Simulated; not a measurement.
# FeSi2Br4, LC-ωPBE: a self-consistent calculation at fixed positions

Program: an electronic-structure code (development build), plane waves with its own PAW datasets. The cell is a known structure type with other elements put in, at an estimated volume. It was generated, and needn't be a real material.

## Input

Lengths are in Å, energies in eV and positions fractional. Keys for the starting density, mixing and convergence are left out.

```yaml
crystal:
  lattice:
    - [3.952786, 0.0, 0.0]
    - [-1.976393, 3.423217, 0.0]
    - [0.0, 0.0, 13.041815]
  atoms:
    - { symbol: Fe, position: [0.0, 0.0, 0.5] }
    - { symbol: Si, position: [0.3333, 0.6667, 0.2092] }
    - { symbol: Si, position: [0.6667, 0.3333, 0.7908] }
    - { symbol: Br, position: [0.3333, 0.6667, 0.8694] }
    - { symbol: Br, position: [0.6667, 0.3333, 0.1306] }
    - { symbol: Br, position: [0.3333, 0.6667, 0.3927] }
    - { symbol: Br, position: [0.6667, 0.3333, 0.6073] }
kpoints:
  mp_grid: { grid: [3, 3, 1], shift: [0, 0, 0] }
magnetization:
  spin_polarized: false
scf:
  occupations: { method: fermi_dirac }
hamiltonian:
  pseudopotentials: { kind: paw }
  xc: lc_wpbe
basis:
  ecutwfc: 420
```

## Result

The hybrid ran on the mesh above. Its free energy and density were then corrected to a 5×5×2 mesh, by adding the change that a PBE run showed between the two meshes.

- Free energy: -16881.6536 eV per cell, -2411.6648 eV per atom (its zero depends on the PAW datasets)
- Valence electrons: 52
- k-points at the start of the run: 4
- Spin: not polarised

Electrons near each atom are the smooth valence density's integral over a sphere (radii in Å: Fe 1.40, Si 1.40, Br 1.40). The spheres may overlap, only waves up to 11 Å⁻¹ are summed, and the values aren't ionic charges.

| Atom | Electrons |
|---|---|
| Fe 1 | 15.14 |
| Si 2 | 3.11 |
| Si 3 | 3.11 |
| Br 4 | 6.22 |
| Br 5 | 6.22 |
| Br 6 | 6.21 |
| Br 7 | 6.21 |

Long-wave Fourier components of the smooth valence density, as its integral over the cell times exp(-iG·r), in electrons:

| h k l | d, Å | Re | Im |
|---|---|---|---|
| 0 0 1 | 13.042 | -15.1 | 0.00 |
| 0 0 2 | 6.521 | 11.3 | 0.00 |
| 0 0 3 | 4.347 | -19.3 | 0.00 |
| 0 1 0 | 3.423 | 3.86 | 0.00 |
| 1 0 0 | 3.423 | 3.86 | 0.00 |
| 1 -1 0 | 3.423 | 3.86 | 0.00 |
| 0 1 1 | 3.311 | -10.5 | 0.00 |
| 0 1 -1 | 3.311 | -13.5 | 0.00 |
| 1 0 1 | 3.311 | -13.5 | 0.00 |
| 1 0 -1 | 3.311 | -10.5 | 0.00 |
| 1 -1 1 | 3.311 | -10.5 | 0.00 |
| 1 -1 -1 | 3.311 | -13.5 | 0.00 |
| 0 0 4 | 3.260 | 0.92 | 0.00 |
| 0 1 2 | 3.031 | 2.92 | 0.00 |

This state isn't known to be the ground state.
